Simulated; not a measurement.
# Te8Th4I8, a composed functional: a self-consistent calculation at fixed positions

Program: an electronic-structure code (development build), plane waves with its own PAW datasets. The cell is disordered. It was generated, and needn't be a real material.

## Input

Lengths are in Å, energies in eV and positions fractional. Keys for the starting density, mixing and convergence are left out.

```yaml
crystal:
  lattice:
    - [9.012217, 0.449393, 0.638273]
    - [-0.461336, 8.356346, -0.95367]
    - [0.038318, -0.50002, 11.046709]
  atoms:
    - { symbol: Te, position: [0.456601, 0.27113, 0.393148] }
    - { symbol: Te, position: [0.726947, 0.658717, 0.771693] }
    - { symbol: Te, position: [0.008602, 0.670677, 0.021403] }
    - { symbol: Te, position: [0.189739, 0.35493, 0.067301] }
    - { symbol: Th, position: [0.848052, 0.281584, 0.877402] }
    - { symbol: Th, position: [0.486525, 0.605189, 0.21213] }
    - { symbol: Th, position: [0.075171, 0.143501, 0.330833] }
    - { symbol: Th, position: [0.690626, 0.023721, 0.145949] }
    - { symbol: Te, position: [0.590484, 0.825163, 0.517781] }
    - { symbol: Te, position: [0.858743, 0.43305, 0.202851] }
    - { symbol: Te, position: [0.274812, 0.013805, 0.584588] }
    - { symbol: Te, position: [0.28872, 0.627588, 0.519338] }
    - { symbol: I, position: [0.124539, 0.363631, 0.645397] }
    - { symbol: I, position: [0.080613, 0.908852, 0.822597] }
    - { symbol: I, position: [0.582816, 0.20358, 0.643223] }
    - { symbol: I, position: [0.393089, 0.094623, 0.878652] }
    - { symbol: I, position: [0.396045, 0.502015, 0.817044] }
    - { symbol: I, position: [0.089406, 0.703763, 0.306546] }
    - { symbol: I, position: [0.931279, 0.896749, 0.564046] }
    - { symbol: I, position: [0.767834, 0.456203, 0.493541] }
kpoints:
  mp_grid: { grid: [2, 2, 2], shift: [0.0, 0.0, 0.0] }
magnetization:
  spin_polarized: false
scf:
  occupations: { method: gaussian, width: 0.0126 }
  lower_state_search: "off"
hamiltonian:
  pseudopotentials: { kind: paw }
  xc: { exchange: r2scan, correlation: pbe }
basis:
  ecutwfc: 500
```

## Result

- Free energy: -169139.2054 eV per cell, -8456.9603 eV per atom (its zero depends on the PAW datasets)
- Energy extrapolated to zero smearing: -169139.2041 eV per cell
- Valence electrons: 312
- k-points at the start of the run: 8
- Spin: not polarised

Electrons near each atom are the smooth valence density's integral over a sphere (radii in Å: Te 1.40, Th 1.40, I 1.40). The spheres may overlap, only waves up to 11 Å⁻¹ are summed, and the values aren't ionic charges.

| Atom | Electrons |
|---|---|
| Te 1 | 13.99 |
| Te 2 | 13.87 |
| Te 3 | 13.91 |
| Te 4 | 13.96 |
| Th 5 | 8.25 |
| Th 6 | 8.26 |
| Th 7 | 8.26 |
| Th 8 | 8.28 |
| Te 9 | 13.86 |
| Te 10 | 14.01 |
| Te 11 | 13.90 |
| Te 12 | 13.92 |
| I 13 | 15.07 |
| I 14 | 15.04 |
| I 15 | 15.08 |
| I 16 | 15.01 |
| I 17 | 15.02 |
| I 18 | 15.07 |
| I 19 | 15.07 |
| I 20 | 15.05 |

Long-wave Fourier components of the smooth valence density, as its integral over the cell times exp(-iG·r), in electrons:

| h k l | d, Å | Re | Im |
|---|---|---|---|
| 0 0 1 | 10.892 | -39.6 | 30.0 |
| 1 0 0 | 9.023 | 11.8 | -17.7 |
| 0 1 0 | 8.317 | -24.5 | -4.12 |
| 1 0 1 | 7.202 | 28.7 | -21.1 |
| 0 1 -1 | 7.179 | -12.1 | -28.9 |
| 1 0 -1 | 6.720 | 11.3 | 12.4 |
| 0 1 1 | 6.159 | -8.39 | 15.0 |
| 1 -1 0 | 6.121 | 2.65 | -32.5 |
| 1 1 0 | 6.109 | -11.8 | 17.9 |
| 1 -1 1 | 5.754 | 8.31 | 29.8 |
| 1 1 -1 | 5.490 | -17.5 | 7.27 |
| 0 0 2 | 5.446 | 8.95 | -9.78 |
| 1 1 1 | 5.180 | -11.4 | 7.18 |
| 1 -1 -1 | 4.998 | -13.6 | -20.3 |

This state isn't known to be the ground state.
